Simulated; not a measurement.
# ErP, LDA +U with spin-orbit coupling: a self-consistent calculation at fixed positions

Program: an electronic-structure code (development build), plane waves with its own PAW datasets. The cell is a known structure type with other elements put in, at an estimated volume. It was generated, and needn't be a real material.

## Input

Lengths are in Å, energies in eV and positions fractional. Keys for the starting density, mixing and convergence are left out.

```yaml
crystal:
  lattice:
    - [0.0, 2.80753403, 2.80753403]
    - [2.80753403, 0.0, 2.80753403]
    - [2.80753403, 2.80753403, 0.0]
  atoms:
    - { symbol: Er, position: [0.0, 0.0, 0.0] }
    - { symbol: P, position: [0.5, 0.5, 0.5] }
kpoints:
  mp_grid: { grid: [6, 6, 6], shift: [0.0, 0.0, 0.0] }
magnetization:
  noncollinear: true
  spin_orbit: true
scf:
  occupations: { method: gaussian, width: 0.0187 }
hamiltonian:
  pseudopotentials: { kind: paw_fr }
  xc: lda
  hubbard:
    projectors: all-electron-ortho-atomic
    sites: [{ species: Er, l: f, u_eff: 7.16 }]
basis:
  ecutwfc: 420
```

## Result

- Free energy: -12602.7760 eV per cell, -6301.3880 eV per atom (its zero depends on the PAW datasets)
- Energy extrapolated to zero smearing: -12602.7757 eV per cell
- Valence electrons: 27
- k-points at the start of the run: 112 (the crystal's symmetry wasn't imposed)
- Spin: spinor wavefunctions, with every site's spin moment under 0.01 μB

Electrons near each atom are the smooth valence density's integral over a sphere (radii in Å: Er 1.40, P 1.39). The spheres may overlap, only waves up to 11 Å⁻¹ are summed, and the values aren't ionic charges.

| Atom | Electrons |
|---|---|
| Er 1 | 20.15 |
| P 2 | 4.49 |

Eigenvalues of the Hubbard occupation matrices (spin and orbital together):

- Er 1 4f: 0.00 0.00 0.94 0.94 0.97 0.97 0.99 0.99 0.99 0.99 0.99 0.99 1.00 1.00

Long-wave Fourier components of the smooth valence density, as its integral over the cell times exp(-iG·r), in electrons:

| h k l | d, Å | Re | Im |
|---|---|---|---|
| 0 0 1 | 3.242 | 13.2 | 0.00 |
| 0 1 0 | 3.242 | 13.2 | 0.00 |
| 1 0 0 | 3.242 | 13.2 | 0.00 |
| 1 1 1 | 3.242 | 13.2 | 0.00 |
| 0 1 1 | 2.808 | 15.5 | 0.00 |
| 1 0 1 | 2.808 | 15.5 | 0.00 |
| 1 1 0 | 2.808 | 15.5 | 0.00 |
| 0 1 -1 | 1.985 | 10.5 | 0.00 |
| 1 0 -1 | 1.985 | 10.5 | 0.00 |
| 1 1 2 | 1.985 | 10.5 | 0.00 |
| 1 2 1 | 1.985 | 10.5 | 0.00 |
| 1 -1 0 | 1.985 | 10.5 | 0.00 |
| 2 1 1 | 1.985 | 10.5 | 0.00 |
| 0 1 2 | 1.693 | 8.33 | 0.00 |

A later search on this cell and these settings reached a state 855 meV per atom lower, so the state above isn't the ground state. An open f shell has many self-consistent states, and a run often ends in a higher one.
